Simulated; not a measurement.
# Na2SnCdS4, a composed functional: a self-consistent calculation at fixed positions

Program: an electronic-structure code (development build), plane waves with its own PAW datasets. The cell is a crystal's, with a point defect. It was generated, and needn't be a real material.

## Input

Lengths are in Å, energies in eV and positions fractional. Keys for the starting density, mixing and convergence are left out.

```yaml
crystal:
  lattice:
    - [4.687053, 4.862902, 0.174623]
    - [4.627584, -4.80431, -0.253592]
    - [4.704224, -0.183188, -4.700403]
  atoms:
    - { symbol: Na, position: [0.995329, 0.950388, 0.524146] }
    - { symbol: Sn, position: [0.248096, 0.769291, 0.003182] }
    - { symbol: Cd, position: [0.816284, 0.209293, 0.983026] }
    - { symbol: Na, position: [0.558913, 0.48263, 0.478993] }
    - { symbol: S, position: [0.627031, 0.862615, 0.945391] }
    - { symbol: S, position: [0.133497, 0.381056, 0.061217] }
    - { symbol: S, position: [0.311097, 0.097701, 0.549327] }
    - { symbol: S, position: [0.926125, 0.671534, 0.443554] }
kpoints:
  mp_grid: { grid: [3, 4, 4], shift: [0.5, 0.5, 0.0] }
magnetization:
  spin_polarized: false
scf:
  occupations: { method: cold, width: 0.2169 }
  lower_state_search: "off"
hamiltonian:
  pseudopotentials: { kind: paw }
  xc:
    exchange: { pbe: { weight: 1.0, kappa: 0.922, mu: 0.1312 } }
    correlation: pbesol
basis:
  ecutwfc: 420
```

## Result

- Free energy: -20655.1267 eV per cell, -2581.8908 eV per atom (its zero depends on the PAW datasets)
- Energy extrapolated to zero smearing: -20655.1267 eV per cell
- Valence electrons: 76
- k-points at the start of the run: 24
- Spin: not polarised

Electrons near each atom are the smooth valence density's integral over a sphere (radii in Å: Na 1.40, Sn 1.40, Cd 1.40, S 1.32). The spheres may overlap, only waves up to 11 Å⁻¹ are summed, and the values aren't ionic charges.

| Atom | Electrons |
|---|---|
| Na 1 | 8.76 |
| Sn 2 | 12.36 |
| Cd 3 | 18.42 |
| Na 4 | 8.30 |
| S 5 | 5.28 |
| S 6 | 5.25 |
| S 7 | 5.28 |
| S 8 | 5.34 |

Long-wave Fourier components of the smooth valence density, as the integral over the cell of the density times exp(-iG·r), in electrons:

| h k l | d, Å | Re | Im |
|---|---|---|---|
| 0 1 1 | 5.614 | 5.53 | -0.78 |
| 1 0 0 | 5.589 | 10.1 | 5.08 |
| 1 0 1 | 5.335 | 2.15 | 2.03 |
| 0 1 0 | 5.224 | 6.61 | -2.11 |
| 1 -1 0 | 4.819 | -8.21 | 3.35 |
| 1 1 1 | 4.656 | 12.4 | -2.43 |
| 0 0 1 | 4.646 | 11.6 | 1.35 |
| 1 -1 -1 | 3.506 | -32.4 | 26.1 |
| 2 0 1 | 3.372 | -32.1 | 2.38 |
| 0 2 1 | 3.326 | -32.2 | 0.18 |
| 1 1 2 | 3.321 | 26.2 | -0.12 |
| 1 1 0 | 3.258 | 24.6 | -2.52 |
| 1 -1 1 | 3.204 | -33.2 | 23.0 |
| 2 -1 0 | 2.968 | -12.5 | 3.13 |

This state isn't known to be the ground state.
